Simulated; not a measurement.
# S6Tl6B2, a composed functional: a self-consistent calculation at fixed positions

Program: an electronic-structure code (development build), plane waves with its own PAW datasets. The cell matches entry 1511323 of the Crystallography Open Database, at 0.984 times its volume per atom.

## Input

Lengths are in Å, energies in eV and positions fractional. Keys for the starting density, mixing and convergence are left out.

```yaml
crystal:
  lattice:
    - [5.41437, 0.0, 0.0]
    - [0.0, 9.646211, 0.0]
    - [-0.940951, 0.0, 6.586714]
  atoms:
    - { symbol: S, position: [0.6772, 0.25, 0.4384] }
    - { symbol: S, position: [0.3228, 0.75, 0.5616] }
    - { symbol: Tl, position: [0.7298, 0.5553, 0.329] }
    - { symbol: Tl, position: [0.2702, 0.0553, 0.671] }
    - { symbol: Tl, position: [0.2702, 0.4447, 0.671] }
    - { symbol: Tl, position: [0.7298, 0.9447, 0.329] }
    - { symbol: B, position: [0.396, 0.25, 0.254] }
    - { symbol: B, position: [0.604, 0.75, 0.746] }
    - { symbol: S, position: [0.2461, 0.0858, 0.1722] }
    - { symbol: S, position: [0.7539, 0.5858, 0.8278] }
    - { symbol: S, position: [0.7539, 0.9142, 0.8278] }
    - { symbol: S, position: [0.2461, 0.4142, 0.1722] }
    - { symbol: Tl, position: [0.8232, 0.25, 0.9746] }
    - { symbol: Tl, position: [0.1768, 0.75, 0.0254] }
kpoints:
  mp_grid: { grid: [4, 2, 3], shift: [0.5, 0.5, 0.5] }
magnetization:
  spin_polarized: false
scf:
  occupations: { method: gaussian, width: 0.0264 }
  lower_state_search: "off"
hamiltonian:
  pseudopotentials: { kind: paw }
  xc: { exchange: r2scan, correlation: pbe }
basis:
  ecutwfc: 500
```

## Result

- Free energy: -74496.3599 eV per cell, -5321.1686 eV per atom (its zero depends on the PAW datasets)
- Energy extrapolated to zero smearing: -74496.3599 eV per cell
- Valence electrons: 120
- k-points at the start of the run: 6
- Spin: not polarised

Electrons near each atom are the smooth valence density's integral over a sphere (radii in Å: S 1.32, Tl 1.40, B 1.15). The spheres may overlap, only waves up to 11 Å⁻¹ are summed, and the values aren't ionic charges.

| Atom | Electrons |
|---|---|
| S 1 | 5.48 |
| S 2 | 5.48 |
| Tl 3 | 11.15 |
| Tl 4 | 11.15 |
| Tl 5 | 11.15 |
| Tl 6 | 11.15 |
| B 7 | 3.28 |
| B 8 | 3.28 |
| S 9 | 5.49 |
| S 10 | 5.49 |
| S 11 | 5.49 |
| S 12 | 5.49 |
| Tl 13 | 11.16 |
| Tl 14 | 11.16 |

Long-wave Fourier components of the smooth valence density, as the integral over the cell of the density times exp(-iG·r), in electrons:

| h k l | d, Å | Re | Im |
|---|---|---|---|
| 0 0 1 | 6.587 | 0.74 | 0.00 |
| 0 1 1 | 5.440 | -0.95 | 0.00 |
| 0 1 -1 | 5.440 | 0.95 | 0.00 |
| 1 0 0 | 5.360 | -3.35 | 0.00 |
| 0 2 0 | 4.823 | 5.88 | 0.00 |
| 1 1 0 | 4.685 | 0.60 | 0.00 |
| 1 -1 0 | 4.685 | -0.60 | 0.00 |
| 1 0 -1 | 4.479 | -1.56 | 0.00 |
| 1 1 -1 | 4.062 | 7.42 | 0.00 |
| 1 -1 -1 | 4.062 | -7.42 | 0.00 |
| 1 0 1 | 3.896 | 27.8 | 0.00 |
| 0 2 1 | 3.891 | -19.4 | 0.00 |
| 0 2 -1 | 3.891 | -19.4 | 0.00 |
| 1 1 1 | 3.613 | 14.1 | 0.00 |

This state isn't known to be the ground state.
